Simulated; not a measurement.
# LuHg3, PBE with spin-orbit coupling: a self-consistent calculation at fixed positions

Program: an electronic-structure code (development build), plane waves with its own PAW datasets. The cell is a known structure type with other elements put in, then strained and with its atoms displaced. It was generated, and needn't be a real material.

## Input

Lengths are in Å, energies in eV and positions fractional. Keys for the starting density, mixing and convergence are left out.

```yaml
crystal:
  lattice:
    - [4.667502, 0.003187, -0.004086]
    - [0.003187, 4.625258, 0.027123]
    - [-0.004086, 0.027123, 4.698918]
  atoms:
    - { symbol: Lu, position: [0.022501, 0.980083, 0.990175] }
    - { symbol: Hg, position: [0.01823, 0.509681, 0.505916] }
    - { symbol: Hg, position: [0.501307, 0.001599, 0.52443] }
    - { symbol: Hg, position: [0.495864, 0.498829, 0.008575] }
kpoints:
  mp_grid: { grid: [4, 4, 4], shift: [0.0, 0.0, 0.5] }
magnetization:
  noncollinear: true
  spin_orbit: true
scf:
  occupations: { method: fermi_dirac }
hamiltonian:
  pseudopotentials: { kind: paw_fr }
  xc: pbe
basis:
  ecutwfc: 420
```

## Result

- Free energy: -56312.7640 eV per cell, -14078.1910 eV per atom (its zero depends on the PAW datasets)
- Energy extrapolated to zero smearing: -56312.7177 eV per cell
- Valence electrons: 85
- k-points at the start of the run: 32
- Spin: spinor wavefunctions, with every site's spin moment under 0.01 μB

Electrons near each atom are the smooth valence density's integral over a sphere (radii in Å: Lu 1.40, Hg 1.40). The spheres may overlap, only waves up to 11 Å⁻¹ are summed, and the values aren't ionic charges.

| Atom | Electrons |
|---|---|
| Lu 1 | 22.66 |
| Hg 2 | 18.55 |
| Hg 3 | 18.56 |
| Hg 4 | 18.55 |

Long-wave Fourier components of the smooth valence density, as its integral over the cell times exp(-iG·r), in electrons:

| h k l | d, Å | Re | Im |
|---|---|---|---|
| 0 0 1 | 4.699 | 4.65 | 3.52 |
| 1 0 0 | 4.668 | 4.19 | -5.08 |
| 0 1 0 | 4.625 | 4.36 | 3.30 |
| 0 1 1 | 3.316 | 4.33 | 4.88 |
| 1 0 -1 | 3.314 | 4.08 | -1.75 |
| 1 0 1 | 3.308 | 4.44 | -1.20 |
| 1 1 0 | 3.288 | 4.69 | 2.74 |
| 1 -1 0 | 3.283 | 3.88 | -3.81 |
| 0 1 -1 | 3.277 | 4.63 | -1.92 |
| 1 -1 -1 | 2.703 | 49.0 | -2.76 |
| 1 1 1 | 2.703 | 49.5 | -3.84 |
| 1 1 -1 | 2.685 | 49.4 | -0.29 |
| 1 -1 1 | 2.679 | 49.1 | -6.34 |
| 0 0 2 | 2.349 | 43.0 | -2.91 |

This state isn't known to be the ground state.
